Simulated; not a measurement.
# LuGe2, r2SCAN: a self-consistent calculation at fixed positions

Program: an electronic-structure code (development build), plane waves with its own PAW datasets. The cell is a known structure type with other elements put in, then strained and with its atoms displaced. It was generated, and needn't be a real material.

## Input

Lengths are in Å, energies in eV and positions fractional. Keys for the starting density, mixing and convergence are left out.

```yaml
crystal:
  lattice:
    - [3.759904, -0.002313, 0.00349]
    - [-1.881955, 3.300392, 0.011893]
    - [0.003769, 0.017008, 4.06079]
  atoms:
    - { symbol: Lu, position: [0.98593, 0.067573, 0.047315] }
    - { symbol: Ge, position: [0.338523, 0.673372, 0.528129] }
    - { symbol: Ge, position: [0.663513, 0.34548, 0.548025] }
kpoints:
  mp_grid: { grid: [6, 6, 5], shift: [0.5, 0.0, 0.5] }
magnetization:
  spin_polarized: false
scf:
  occupations: { method: fermi_dirac }
  lower_state_search: "off"
hamiltonian:
  pseudopotentials: { kind: paw }
  xc: r2scan
basis:
  ecutwfc: 500
```

## Result

- Free energy: -23348.7367 eV per cell, -7782.9122 eV per atom (its zero depends on the PAW datasets)
- Energy extrapolated to zero smearing: -23348.7135 eV per cell
- Valence electrons: 53
- k-points at the start of the run: 90
- Spin: not polarised

Electrons near each atom are the smooth valence density's integral over a sphere (radii in Å: Lu 1.40, Ge 1.40). The spheres may overlap, only waves up to 11 Å⁻¹ are summed, and the values aren't ionic charges.

| Atom | Electrons |
|---|---|
| Lu 1 | 23.05 |
| Ge 2 | 13.93 |
| Ge 3 | 13.93 |

Long-wave Fourier components of the smooth valence density, as its integral over the cell times exp(-iG·r), in electrons:

| h k l | d, Å | Re | Im |
|---|---|---|---|
| 0 0 1 | 4.061 | -2.70 | -0.54 |
| 0 1 0 | 3.299 | 5.97 | -6.88 |
| 1 -1 0 | 3.268 | 6.27 | 8.40 |
| 1 0 0 | 3.265 | 7.29 | 1.67 |
| 0 1 1 | 2.571 | 21.2 | -13.2 |
| 1 0 1 | 2.552 | 23.1 | -5.20 |
| 0 1 -1 | 2.550 | 23.2 | -0.52 |
| 1 -1 -1 | 2.549 | 17.4 | 13.2 |
| 1 -1 1 | 2.543 | 23.9 | 1.62 |
| 1 0 -1 | 2.537 | 24.0 | 8.11 |
| 0 0 2 | 2.030 | 23.5 | -13.8 |
| 1 -2 0 | 1.899 | 20.9 | 11.1 |
| 1 1 0 | 1.897 | 25.2 | -4.83 |
| 2 -1 0 | 1.880 | 23.5 | 7.28 |

This state isn't known to be the ground state.
